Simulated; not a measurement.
# B2YRh3, PBE with spin-orbit coupling: a self-consistent calculation at fixed positions

Program: an electronic-structure code (development build), plane waves with its own PAW datasets. The cell is a known structure type with other elements put in, at an estimated volume. It was generated, and needn't be a real material.

## Input

Lengths are in Å, energies in eV and positions fractional. Keys for the starting density, mixing and convergence are left out.

```yaml
crystal:
  lattice:
    - [5.399685, 0.0, 0.0]
    - [-2.699843, 4.676269, 0.0]
    - [0.0, 0.0, 3.110091]
  atoms:
    - { symbol: B, position: [0.3333, 0.6667, 0.0] }
    - { symbol: B, position: [0.6666, 0.3333, 0.0] }
    - { symbol: "Y", position: [0.0, 0.0, 0.0] }
    - { symbol: Rh, position: [0.5, 0.0, 0.5], spin: 1, spin_axis: [0.0, 0.0, 1.0] }
    - { symbol: Rh, position: [0.5, 0.5, 0.5], spin: 1, spin_axis: [0.0, 0.0, 1.0] }
    - { symbol: Rh, position: [0.0, 0.5, 0.5], spin: 1, spin_axis: [0.0, 0.0, 1.0] }
kpoints:
  mp_grid: { grid: [4, 4, 6], shift: [0.0, 0.0, 0.0] }
magnetization:
  noncollinear: true
  spin_orbit: true
scf:
  occupations: { method: gaussian, width: 0.0264 }
hamiltonian:
  pseudopotentials: { kind: paw_fr }
  xc: pbe
basis:
  ecutwfc: 420
```

## Result

- Free energy: -23379.5977 eV per cell, -3896.5996 eV per atom (its zero depends on the PAW datasets)
- Energy extrapolated to zero smearing: -23379.5963 eV per cell
- Valence electrons: 68
- k-points at the start of the run: 40
- Spin: spinor wavefunctions
- Total spin moment of the cell: about (0.0, 0.0, 0.1) μB

Electrons near each atom are the smooth valence density's integral over a sphere (radii in Å: B 1.15, Y 1.40, Rh 1.40). The spheres may overlap, only waves up to 11 Å⁻¹ are summed, and the values aren't ionic charges. The spin moments are the program's own, under a smooth weight round each atom that overlaps its neighbours', so an atom can show some of a neighbour's spin and they needn't add up to the total.

| Atom | Electrons | Spin moment (x, y, z), μB |
|---|---|---|
| B 1 | 3.02 | 0.00, 0.00, 0.00 |
| B 2 | 3.02 | 0.00, 0.00, 0.00 |
| Y 3 | 8.93 | 0.00, 0.00, 0.00 |
| Rh 4 | 16.67 | 0.00, 0.00, 0.01 |
| Rh 5 | 16.67 | 0.00, 0.00, 0.01 |
| Rh 6 | 16.67 | 0.00, 0.00, 0.01 |

Long-wave Fourier components of the smooth valence density, as its integral over the cell times exp(-iG·r), in electrons:

| h k l | d, Å | Re | Im |
|---|---|---|---|
| 0 1 0 | 4.676 | -8.30 | 0.00 |
| 1 0 0 | 4.676 | -8.30 | 0.00 |
| 1 -1 0 | 4.676 | -8.30 | 0.00 |
| 0 0 1 | 3.110 | -24.7 | 0.00 |
| 1 1 0 | 2.700 | -3.07 | 0.00 |
| 1 -2 0 | 2.700 | -3.07 | 0.00 |
| 2 -1 0 | 2.700 | -3.07 | 0.00 |
| 0 1 1 | 2.590 | 12.6 | 0.00 |
| 0 1 -1 | 2.590 | 12.6 | 0.00 |
| 1 0 1 | 2.590 | 12.6 | 0.00 |
| 1 0 -1 | 2.590 | 12.6 | 0.00 |
| 1 -1 1 | 2.590 | 12.6 | 0.00 |
| 1 -1 -1 | 2.590 | 12.6 | 0.00 |
| 0 2 0 | 2.338 | 27.6 | 0.00 |

This state isn't known to be the ground state.
